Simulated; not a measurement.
# S2, revPBE: a self-consistent calculation at fixed positions

Program: an electronic-structure code (development build), plane waves with its own PAW datasets. The system is an isolated atom, molecule or cluster in a periodic box.

## Input

Lengths are in Å, energies in eV and positions fractional. Keys for the starting density, mixing and convergence are left out.

```yaml
crystal:
  lattice:
    - [13.369169, 0.0, 0.0]
    - [0.0, 10.480775, 0.0]
    - [0.0, 0.0, 9.690667]
  atoms:
    - { symbol: S, position: [0.335369, 0.060729, 0.896844] }
    - { symbol: S, position: [0.133668, 0.020333, 0.880473] }
kpoints:
  mp_grid: { grid: [1, 1, 1], shift: [0.0, 0.0, 0.0] }
magnetization:
  spin_polarized: false
scf:
  occupations: { method: fermi_dirac }
  lower_state_search: "off"
hamiltonian:
  pseudopotentials: { kind: paw }
  xc: revpbe
basis:
  ecutwfc: 420
```

## Result

- Free energy: -1804.9419 eV per cell, -902.4710 eV per atom (its zero depends on the PAW datasets)
- Energy extrapolated to zero smearing: -1804.8028 eV per cell
- Valence electrons: 12
- k-points at the start of the run: 1
- Spin: not polarised

Electrons near each atom are the smooth valence density's integral over a sphere (radii in Å: S 1.32). The spheres may overlap, only waves up to 11 Å⁻¹ are summed, and the values aren't ionic charges.

| Atom | Electrons |
|---|---|
| S 1 | 4.71 |
| S 2 | 4.71 |

Long-wave Fourier components of the smooth valence density, as its integral over the cell times exp(-iG·r), in electrons:

| h k l | d, Å | Re | Im |
|---|---|---|---|
| 1 0 0 | 13.369 | 0.90 | -9.26 |
| 0 1 0 | 10.481 | 10.7 | -2.77 |
| 0 0 1 | 9.691 | 8.37 | 7.05 |
| 1 1 0 | 8.248 | -1.22 | -7.68 |
| 1 -1 0 | 8.248 | 3.21 | -8.73 |
| 1 0 1 | 7.846 | 5.85 | -5.72 |
| 1 0 -1 | 7.846 | -4.98 | -7.25 |
| 0 1 1 | 7.115 | 9.02 | 4.30 |
| 0 1 -1 | 7.115 | 5.85 | -8.25 |
| 2 0 0 | 6.685 | -3.07 | -0.60 |
| 1 1 1 | 6.281 | 3.49 | -5.79 |
| 1 1 -1 | 6.281 | -5.62 | -4.86 |
| 1 -1 1 | 6.281 | 7.17 | -4.10 |
| 1 -1 -1 | 6.281 | -2.97 | -8.21 |

This state isn't known to be the ground state.
